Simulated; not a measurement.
# Au2Rb2Se2, a composed functional: a self-consistent calculation at fixed positions

Program: an electronic-structure code (development build), plane waves with its own PAW datasets. The cell is strained, with displaced atoms. It was generated, and needn't be a real material.

## Input

Lengths are in Å, energies in eV and positions fractional. Keys for the starting density, mixing and convergence are left out.

```yaml
crystal:
  lattice:
    - [3.569111, 4.173874, 0.018274]
    - [3.318118, -3.969574, -0.032413]
    - [0.01406, -0.041027, -6.747126]
  atoms:
    - { symbol: Au, position: [0.998762, 0.980331, 0.94987] }
    - { symbol: Au, position: [0.012247, 0.003433, 0.515309] }
    - { symbol: Rb, position: [0.384779, 0.646601, 0.762806] }
    - { symbol: Rb, position: [0.60262, 0.349091, 0.255009] }
    - { symbol: Se, position: [0.799279, 0.196137, 0.731665] }
    - { symbol: Se, position: [0.189791, 0.798565, 0.25496] }
kpoints:
  mp_grid: { grid: [2, 2, 2], shift: [0, 0, 0] }
magnetization:
  spin_polarized: false
scf:
  occupations: { method: fermi_dirac }
hamiltonian:
  pseudopotentials: { kind: paw }
  xc:
    exchange: hjs_pbesol
    correlation: pbesol
    exx: { coeff: 0.159, omega: 0.272 }
basis:
  ecutwfc: 420
```

## Result

The hybrid ran on the mesh above. Its free energy and density were then corrected to a 4×4×3 mesh, by adding the change that a PBEsol run showed between the two meshes.

- Free energy: -43389.0987 eV per cell, -7231.5164 eV per atom (its zero depends on the PAW datasets)
- Valence electrons: 88
- k-points at the start of the run: 8
- Spin: not polarised

Electrons near each atom are the smooth valence density's integral over a sphere (radii in Å: Au 1.40, Rb 1.40, Se 1.40). The spheres may overlap, only waves up to 11 Å⁻¹ are summed, and the values aren't ionic charges.

| Atom | Electrons |
|---|---|
| Au 1 | 18.03 |
| Au 2 | 18.12 |
| Rb 3 | 7.48 |
| Rb 4 | 7.46 |
| Se 5 | 15.59 |
| Se 6 | 15.17 |

Long-wave Fourier components of the smooth valence density, as the integral over the cell of the density times exp(-iG·r), in electrons:

| h k l | d, Å | Re | Im |
|---|---|---|---|
| 0 0 1 | 6.747 | -2.56 | 6.80 |
| 1 0 0 | 5.415 | 31.5 | -1.24 |
| 0 1 0 | 5.101 | 32.7 | 1.69 |
| 1 0 -1 | 4.233 | 15.6 | -5.64 |
| 1 0 1 | 4.214 | -18.4 | 5.18 |
| 0 1 1 | 4.091 | 13.1 | 9.66 |
| 1 -1 0 | 4.066 | 7.89 | -2.84 |
| 0 1 -1 | 4.047 | -16.1 | -2.57 |
| 1 -1 -1 | 3.502 | 24.7 | -5.64 |
| 1 -1 1 | 3.463 | -23.1 | 4.08 |
| 1 1 0 | 3.439 | 58.5 | 2.11 |
| 0 0 2 | 3.373 | -9.70 | 4.26 |
| 1 1 1 | 3.070 | 0.25 | 7.34 |
| 1 1 -1 | 3.058 | -4.14 | -2.40 |

This state isn't known to be the ground state.
